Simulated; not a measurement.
# Pr2Pb6, r2SCAN +U: a self-consistent calculation at fixed positions

Program: an electronic-structure code (development build), plane waves with its own PAW datasets. The cell matches entry 1522503 of the Crystallography Open Database, at 1.001 times its volume per atom.

## Input

Lengths are in Å, energies in eV and positions fractional. Keys for the starting density, mixing and convergence are left out.

```yaml
crystal:
  lattice:
    - [4.86120811, 4.86120811, 0.0]
    - [0.0, 4.86120811, 4.86120811]
    - [4.86120811, 0.0, 4.86120811]
  atoms:
    - { symbol: Pr, position: [0.0, 0.0, 0.0], spin: 2.0 }
    - { symbol: Pr, position: [0.5, 0.5, 0.5], spin: -2.0 }
    - { symbol: Pb, position: [0.0, 0.5, 0.0], spin: 0.0 }
    - { symbol: Pb, position: [0.5, 0.0, 0.5], spin: 0.0 }
    - { symbol: Pb, position: [0.0, 0.0, 0.5], spin: 0.0 }
    - { symbol: Pb, position: [0.5, 0.5, 0.0], spin: 0.0 }
    - { symbol: Pb, position: [0.0, 0.5, 0.5], spin: 0.0 }
    - { symbol: Pb, position: [0.5, 0.0, 0.0], spin: 0.0 }
kpoints:
  mp_grid: { grid: [3, 3, 3], shift: [0.0, 0.0, 0.0] }
magnetization:
  spin_polarized: true
scf:
  occupations: { method: fermi_dirac, width: 0.0289 }
hamiltonian:
  pseudopotentials: { kind: paw }
  xc: r2scan
  hubbard:
    projectors: all-electron-ortho-atomic
    sites: [{ species: Pr, l: f, u_eff: 7.27 }]
basis:
  ecutwfc: 500
```

## Result

- Free energy: -85425.7328 eV per cell, -10678.2166 eV per atom (its zero depends on the PAW datasets)
- Energy extrapolated to zero smearing: -85425.7258 eV per cell
- Valence electrons: 110
- k-points at the start of the run: 14 (the crystal's symmetry wasn't imposed)
- Spin: collinear
- Total spin moment of the cell: about 0.0 μB

Electrons near each atom are the smooth valence density's integral over a sphere (radii in Å: Pr 1.40, Pb 1.40). The spheres may overlap, only waves up to 11 Å⁻¹ are summed, and the values aren't ionic charges. The spin moments are the program's own, from other spheres that don't overlap.

| Atom | Electrons | Spin moment, μB |
|---|---|---|
| Pr 1 | 10.35 | 2.07 |
| Pr 2 | 10.35 | -2.07 |
| Pb 3 | 12.08 | 0.00 |
| Pb 4 | 12.08 | 0.00 |
| Pb 5 | 12.08 | 0.02 |
| Pb 6 | 12.08 | 0.02 |
| Pb 7 | 12.08 | -0.02 |
| Pb 8 | 12.08 | -0.02 |

Long-wave Fourier components of the smooth valence density, as its integral over the cell times exp(-iG·r), in electrons:

| h k l | d, Å | Re | Im |
|---|---|---|---|
| 0 1 1 | 4.861 | -3.54 | 0.00 |
| 1 0 1 | 4.861 | -3.55 | 0.00 |
| 1 1 0 | 4.861 | -3.54 | 0.00 |
| 0 1 -1 | 3.437 | -4.05 | 0.00 |
| 1 0 -1 | 3.437 | -4.03 | 0.00 |
| 1 1 2 | 3.437 | -4.05 | 0.00 |
| 1 2 1 | 3.437 | -4.03 | 0.00 |
| 1 -1 0 | 3.437 | -4.05 | 0.00 |
| 2 1 1 | 3.437 | -4.05 | 0.00 |
| 0 0 2 | 2.807 | 51.7 | 0.00 |
| 0 2 0 | 2.807 | 51.7 | 0.00 |
| 2 0 0 | 2.807 | 51.7 | 0.00 |
| 2 2 2 | 2.807 | 51.7 | 0.00 |
| 0 2 2 | 2.431 | 42.3 | 0.00 |

This state isn't known to be the ground state. An open f shell has many self-consistent states, and a run often ends in a higher one.
